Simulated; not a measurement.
# Bi3Tb, PBE: a self-consistent calculation at fixed positions

Program: an electronic-structure code (development build), plane waves with its own PAW datasets. The cell is a known structure type with other elements put in, then strained and with its atoms displaced. It was generated, and needn't be a real material.

## Input

Lengths are in Å, energies in eV and positions fractional. Keys for the starting density, mixing and convergence are left out.

```yaml
crystal:
  lattice:
    - [4.74237, -0.008446, 0.069528]
    - [-0.008446, 4.802228, 0.0253]
    - [0.069528, 0.0253, 4.967823]
  atoms:
    - { symbol: Bi, position: [0.962217, 0.549569, 0.554259] }
    - { symbol: Bi, position: [0.54416, 0.053175, 0.442129] }
    - { symbol: Bi, position: [0.589359, 0.484783, 0.92807] }
    - { symbol: Tb, position: [0.946062, 0.011872, 0.012455] }
kpoints:
  mp_grid: { grid: [4, 4, 4], shift: [0.5, 0.5, 0.0] }
magnetization:
  spin_polarized: false
scf:
  occupations: { method: fermi_dirac }
  lower_state_search: "off"
hamiltonian:
  pseudopotentials: { kind: paw }
  xc: pbe
basis:
  ecutwfc: 420
```

## Result

- Free energy: -47127.3527 eV per cell, -11781.8382 eV per atom (its zero depends on the PAW datasets)
- Energy extrapolated to zero smearing: -47126.9479 eV per cell
- Valence electrons: 64
- k-points at the start of the run: 32
- Spin: not polarised

Electrons near each atom are the smooth valence density's integral over a sphere (radii in Å: Bi 1.40, Tb 1.40). The spheres may overlap, only waves up to 11 Å⁻¹ are summed, and the values aren't ionic charges.

| Atom | Electrons |
|---|---|
| Bi 1 | 13.05 |
| Bi 2 | 12.95 |
| Bi 3 | 13.13 |
| Tb 4 | 17.04 |

Long-wave Fourier components of the smooth valence density, as its integral over the cell times exp(-iG·r), in electrons:

| h k l | d, Å | Re | Im |
|---|---|---|---|
| 0 0 1 | 4.966 | 4.07 | 3.58 |
| 0 1 0 | 4.802 | 3.77 | -2.45 |
| 1 0 0 | 4.741 | 4.77 | 16.9 |
| 1 0 1 | 3.479 | 3.42 | 6.16 |
| 0 1 1 | 3.470 | 3.06 | -12.5 |
| 0 1 -1 | 3.434 | 6.42 | 9.25 |
| 1 0 -1 | 3.381 | 6.41 | 2.66 |
| 1 -1 0 | 3.380 | 2.11 | -5.37 |
| 1 1 0 | 3.367 | 4.03 | 5.15 |
| 1 1 1 | 2.824 | 32.2 | -2.78 |
| 1 -1 1 | 2.811 | 31.5 | 6.71 |
| 1 -1 -1 | 2.777 | 24.2 | 2.18 |
| 1 1 -1 | 2.752 | 25.5 | -6.00 |
| 0 0 2 | 2.483 | 23.1 | 3.57 |

This state isn't known to be the ground state.
